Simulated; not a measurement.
# NaF3Cu, revPBE0: a self-consistent calculation at fixed positions

Program: an electronic-structure code (development build), plane waves with its own PAW datasets. The cell is a known structure type with other elements put in, at an estimated volume. It was generated, and needn't be a real material.

## Input

Lengths are in Å, energies in eV and positions fractional. Keys for the starting density, mixing and convergence are left out.

```yaml
crystal:
  lattice:
    - [3.836217, 0.0, 0.0]
    - [0.0, 3.836217, 0.0]
    - [0.0, 0.0, 3.836217]
  atoms:
    - { symbol: Na, position: [0.0, 0.0, 0.0] }
    - { symbol: F, position: [0.0, 0.5, 0.5] }
    - { symbol: F, position: [0.5, 0.0, 0.5] }
    - { symbol: F, position: [0.5, 0.5, 0.0] }
    - { symbol: Cu, position: [0.5, 0.5, 0.5], spin: 1.0 }
kpoints:
  mp_grid: { grid: [5, 5, 5], shift: [0, 0, 0] }
magnetization:
  spin_polarized: true
scf:
  occupations: { method: fermi_dirac }
hamiltonian:
  pseudopotentials: { kind: paw }
  xc: revpbe0
basis:
  ecutwfc: 420
```

## Result

- Free energy: -10545.1136 eV per cell, -2109.0227 eV per atom (its zero depends on the PAW datasets)
- Energy extrapolated to zero smearing: -10545.1136 eV per cell
- Valence electrons: 49
- k-points at the start of the run: 10
- Spin: collinear
- Total spin moment of the cell: about 1.0 μB

Electrons near each atom are the smooth valence density's integral over a sphere (radii in Å: Na 1.40, F 0.96, Cu 1.40). The spheres may overlap, only waves up to 11 Å⁻¹ are summed, and the values aren't ionic charges. The spin moments are the program's own, from other spheres that don't overlap.

| Atom | Electrons | Spin moment, μB |
|---|---|---|
| Na 1 | 8.06 | 0.00 |
| F 2 | 6.83 | 0.02 |
| F 3 | 6.81 | 0.08 |
| F 4 | 6.83 | 0.02 |
| Cu 5 | 19.51 | 0.86 |

Long-wave Fourier components of the smooth valence density, as the integral over the cell of the density times exp(-iG·r), in electrons:

| h k l | d, Å | Re | Im |
|---|---|---|---|
| 0 0 1 | 3.836 | -14.6 | 0.00 |
| 0 1 0 | 3.836 | -14.7 | 0.00 |
| 1 0 0 | 3.836 | -14.6 | 0.00 |
| 0 1 1 | 2.713 | 14.9 | 0.00 |
| 0 1 -1 | 2.713 | 14.9 | 0.00 |
| 1 0 1 | 2.713 | 14.8 | 0.00 |
| 1 0 -1 | 2.713 | 14.8 | 0.00 |
| 1 1 0 | 2.713 | 14.9 | 0.00 |
| 1 -1 0 | 2.713 | 14.9 | 0.00 |
| 1 1 1 | 2.215 | 6.86 | 0.00 |
| 1 1 -1 | 2.215 | 6.86 | 0.00 |
| 1 -1 1 | 2.215 | 6.86 | 0.00 |
| 1 -1 -1 | 2.215 | 6.86 | 0.00 |
| 0 0 2 | 1.918 | 27.6 | 0.00 |

A later search on this cell and these settings reached a state 16 meV per atom lower, so the state above isn't the ground state.
